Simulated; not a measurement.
# Rb4Ge4H8, r2SCAN: a self-consistent calculation at fixed positions

Program: an electronic-structure code (development build), plane waves with its own PAW datasets. The cell is a known structure type with other elements put in, at an estimated volume. It was generated, and needn't be a real material.

## Input

Lengths are in Å, energies in eV and positions fractional. Keys for the starting density, mixing and convergence are left out.

```yaml
crystal:
  lattice:
    - [7.416168, 0.0, 0.0]
    - [0.0, 4.461283, 0.0]
    - [0.0, 0.0, 9.498657]
  atoms:
    - { symbol: Rb, position: [0.3828, 0.25, 0.1734] }
    - { symbol: Rb, position: [0.1172, 0.75, 0.6734] }
    - { symbol: Rb, position: [0.8828, 0.25, 0.3266] }
    - { symbol: Rb, position: [0.6172, 0.75, 0.8266] }
    - { symbol: Ge, position: [0.4365, 0.25, 0.5351] }
    - { symbol: Ge, position: [0.0635, 0.75, 0.0351] }
    - { symbol: Ge, position: [0.9365, 0.25, 0.9649] }
    - { symbol: Ge, position: [0.5635, 0.75, 0.4649] }
    - { symbol: H, position: [0.2229, 0.25, 0.4822] }
    - { symbol: H, position: [0.2771, 0.75, 0.9822] }
    - { symbol: H, position: [0.7229, 0.25, 0.0178] }
    - { symbol: H, position: [0.7771, 0.75, 0.5178] }
    - { symbol: H, position: [0.1044, 0.75, 0.2056] }
    - { symbol: H, position: [0.3956, 0.25, 0.7056] }
    - { symbol: H, position: [0.6044, 0.75, 0.2944] }
    - { symbol: H, position: [0.8956, 0.25, 0.7944] }
kpoints:
  mp_grid: { grid: [3, 4, 2], shift: [0.5, 0.0, 0.5] }
magnetization:
  spin_polarized: false
scf:
  occupations: { method: fermi_dirac, width: 0.0475 }
  lower_state_search: "off"
hamiltonian:
  pseudopotentials: { kind: paw }
  xc: r2scan
basis:
  ecutwfc: 500
```

## Result

- Free energy: -30449.6811 eV per cell, -1903.1051 eV per atom (its zero depends on the PAW datasets)
- Energy extrapolated to zero smearing: -30449.6432 eV per cell
- Valence electrons: 100
- k-points at the start of the run: 6
- Spin: not polarised

Electrons near each atom are the smooth valence density's integral over a sphere (radii in Å: Rb 1.40, Ge 1.40, H 0.66). The spheres may overlap, only waves up to 11 Å⁻¹ are summed, and the values aren't ionic charges.

| Atom | Electrons |
|---|---|
| Rb 1 | 7.48 |
| Rb 2 | 7.48 |
| Rb 3 | 7.48 |
| Rb 4 | 7.48 |
| Ge 5 | 13.19 |
| Ge 6 | 13.19 |
| Ge 7 | 13.19 |
| Ge 8 | 13.19 |
| H 9 | 0.65 |
| H 10 | 0.65 |
| H 11 | 0.65 |
| H 12 | 0.65 |
| H 13 | 0.65 |
| H 14 | 0.65 |
| H 15 | 0.65 |
| H 16 | 0.65 |

Long-wave Fourier components of the smooth valence density, as its integral over the cell times exp(-iG·r), in electrons:

| h k l | d, Å | Re | Im |
|---|---|---|---|
| 1 0 1 | 5.846 | 35.4 | 0.00 |
| 1 0 -1 | 5.846 | 35.4 | 0.00 |
| 0 0 2 | 4.749 | 28.8 | 0.00 |
| 0 1 1 | 4.038 | -7.16 | 0.00 |
| 0 1 -1 | 4.038 | 7.16 | 0.00 |
| 1 0 2 | 3.999 | -19.8 | 0.00 |
| 1 0 -2 | 3.999 | 19.8 | 0.00 |
| 2 0 0 | 3.708 | 29.9 | 0.00 |
| 1 1 1 | 3.546 | 13.2 | 0.00 |
| 1 1 -1 | 3.546 | 13.2 | 0.00 |
| 1 -1 1 | 3.546 | -13.2 | 0.00 |
| 1 -1 -1 | 3.546 | -13.2 | 0.00 |
| 2 0 1 | 3.454 | 7.65 | 0.00 |
| 2 0 -1 | 3.454 | -7.65 | 0.00 |

This state isn't known to be the ground state.
